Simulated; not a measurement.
# YbCo2O4, LDA: a self-consistent calculation at fixed positions

Program: an electronic-structure code (development build), plane waves with its own PAW datasets. The cell is a known structure type with other elements put in, then strained and with its atoms displaced. It was generated, and needn't be a real material.

## Input

Lengths are in Å, energies in eV and positions fractional. Keys for the starting density, mixing and convergence are left out.

```yaml
crystal:
  lattice:
    - [3.379995, 0.001921, 0.070136]
    - [-1.688333, 2.959284, -0.061945]
    - [-1.519911, 0.910767, 8.931837]
  atoms:
    - { symbol: Yb, position: [0.970949, 0.975001, 0.000747] }
    - { symbol: Co, position: [0.182718, 0.701766, 0.666121] }
    - { symbol: Co, position: [0.735094, 0.276085, 0.341432] }
    - { symbol: O, position: [0.241484, 0.606784, 0.906047] }
    - { symbol: O, position: [0.606598, 0.216625, 0.099311] }
    - { symbol: O, position: [0.115017, 0.920971, 0.376381] }
    - { symbol: O, position: [0.863044, 0.168439, 0.646247] }
kpoints:
  mp_grid: { grid: [6, 6, 2], shift: [0.0, 0.0, 0.0] }
magnetization:
  spin_polarized: false
scf:
  occupations: { method: fermi_dirac }
  lower_state_search: "off"
hamiltonian:
  pseudopotentials: { kind: paw }
  xc: lda
basis:
  ecutwfc: 420
```

## Result

- Free energy: -25904.6547 eV per cell, -3700.6650 eV per atom (its zero depends on the PAW datasets)
- Energy extrapolated to zero smearing: -25904.4383 eV per cell
- Valence electrons: 82
- k-points at the start of the run: 40
- Spin: not polarised

Electrons near each atom are the smooth valence density's integral over a sphere (radii in Å: Yb 1.40, Co 1.39, O 0.95). The spheres may overlap, only waves up to 11 Å⁻¹ are summed, and the values aren't ionic charges.

| Atom | Electrons |
|---|---|
| Yb 1 | 22.71 |
| Co 2 | 17.21 |
| Co 3 | 16.54 |
| O 4 | 5.70 |
| O 5 | 5.70 |
| O 6 | 5.52 |
| O 7 | 5.67 |

Long-wave Fourier components of the smooth valence density, as its integral over the cell times exp(-iG·r), in electrons:

| h k l | d, Å | Re | Im |
|---|---|---|---|
| 0 0 1 | 8.969 | 7.60 | 0.67 |
| 0 0 2 | 4.485 | 9.04 | 0.50 |
| 0 0 3 | 2.990 | 46.0 | -3.42 |
| 0 1 0 | 2.948 | 13.6 | -1.14 |
| 1 0 0 | 2.927 | 22.6 | 2.75 |
| 1 -1 -1 | 2.901 | 34.1 | 6.19 |
| 1 -1 0 | 2.891 | -14.2 | -3.66 |
| 0 1 1 | 2.880 | -7.22 | -2.25 |
| 1 0 -1 | 2.853 | -12.0 | -6.81 |
| 0 1 -1 | 2.727 | 31.5 | 7.54 |
| 1 0 1 | 2.717 | 25.7 | 7.60 |
| 1 -1 -2 | 2.646 | 20.2 | -1.24 |
| 1 -1 1 | 2.623 | 11.8 | 1.19 |
| 0 1 2 | 2.575 | 24.5 | 1.22 |

This state isn't known to be the ground state.
